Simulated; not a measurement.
# B2Ge5Ir6, PBE: a self-consistent calculation at fixed positions

Program: an electronic-structure code (development build), plane waves with its own PAW datasets. The cell is disordered. It was generated, and needn't be a real material.

## Input

Lengths are in Å, energies in eV and positions fractional. Keys for the starting density, mixing and convergence are left out.

```yaml
crystal:
  lattice:
    - [5.396741, 0.545753, 0.406758]
    - [-1.752552, 5.981588, 0.400722]
    - [0.489839, -0.164905, 5.505379]
  atoms:
    - { symbol: B, position: [0.969645, 0.431085, 0.373045] }
    - { symbol: Ge, position: [0.167348, 0.129533, 0.169587] }
    - { symbol: Ge, position: [0.00798, 0.154431, 0.588807] }
    - { symbol: Ge, position: [0.258475, 0.966166, 0.793165] }
    - { symbol: B, position: [0.763183, 0.643773, 0.541141] }
    - { symbol: Ge, position: [0.030688, 0.747007, 0.180596] }
    - { symbol: Ge, position: [0.254773, 0.700643, 0.498256] }
    - { symbol: Ir, position: [0.579675, 0.575036, 0.202592] }
    - { symbol: Ir, position: [0.284148, 0.509761, 0.879992] }
    - { symbol: Ir, position: [0.832031, 0.290012, 0.016263] }
    - { symbol: Ir, position: [0.596539, 0.286549, 0.636923] }
    - { symbol: Ir, position: [0.676579, 0.901011, 0.87619] }
    - { symbol: Ir, position: [0.680343, 0.968793, 0.352996] }
kpoints:
  mp_grid: { grid: [4, 3, 4], shift: [0.0, 0.5, 0.5] }
magnetization:
  spin_polarized: false
scf:
  occupations: { method: fermi_dirac }
  lower_state_search: "off"
hamiltonian:
  pseudopotentials: { kind: paw }
  xc: pbe
basis:
  ecutwfc: 420
```

## Result

- Free energy: -93389.9503 eV per cell, -7183.8423 eV per atom (its zero depends on the PAW datasets)
- Energy extrapolated to zero smearing: -93389.8097 eV per cell
- Valence electrons: 178
- k-points at the start of the run: 24
- Spin: not polarised

Electrons near each atom are the smooth valence density's integral over a sphere (radii in Å: B 1.15, Ge 1.40, Ir 1.40). The spheres may overlap, only waves up to 11 Å⁻¹ are summed, and the values aren't ionic charges.

| Atom | Electrons |
|---|---|
| B 1 | 2.89 |
| Ge 2 | 13.37 |
| Ge 3 | 13.63 |
| Ge 4 | 13.57 |
| B 5 | 2.74 |
| Ge 6 | 13.65 |
| Ge 7 | 13.54 |
| Ir 8 | 16.28 |
| Ir 9 | 16.12 |
| Ir 10 | 16.27 |
| Ir 11 | 16.23 |
| Ir 12 | 16.12 |
| Ir 13 | 16.29 |

Long-wave Fourier components of the smooth valence density, as its integral over the cell times exp(-iG·r), in electrons:

| h k l | d, Å | Re | Im |
|---|---|---|---|
| 0 1 0 | 6.142 | 11.7 | -1.04 |
| 0 0 1 | 5.455 | 8.93 | -0.58 |
| 1 0 0 | 5.281 | -0.91 | 3.77 |
| 1 -1 0 | 4.420 | -2.05 | 16.5 |
| 0 1 1 | 4.162 | 7.73 | 5.48 |
| 1 0 1 | 4.149 | 14.9 | -9.10 |
| 0 1 -1 | 4.000 | -21.1 | -6.21 |
| 1 1 0 | 3.687 | 23.2 | -2.10 |
| 1 -1 1 | 3.632 | 2.87 | -11.7 |
| 1 0 -1 | 3.517 | -7.11 | 10.7 |
| 1 1 1 | 3.272 | -13.1 | -0.40 |
| 1 -1 -1 | 3.265 | 10.9 | 13.2 |
| 0 2 0 | 3.071 | -1.58 | -7.75 |
| 1 -2 0 | 2.893 | 3.05 | 6.13 |

This state isn't known to be the ground state.
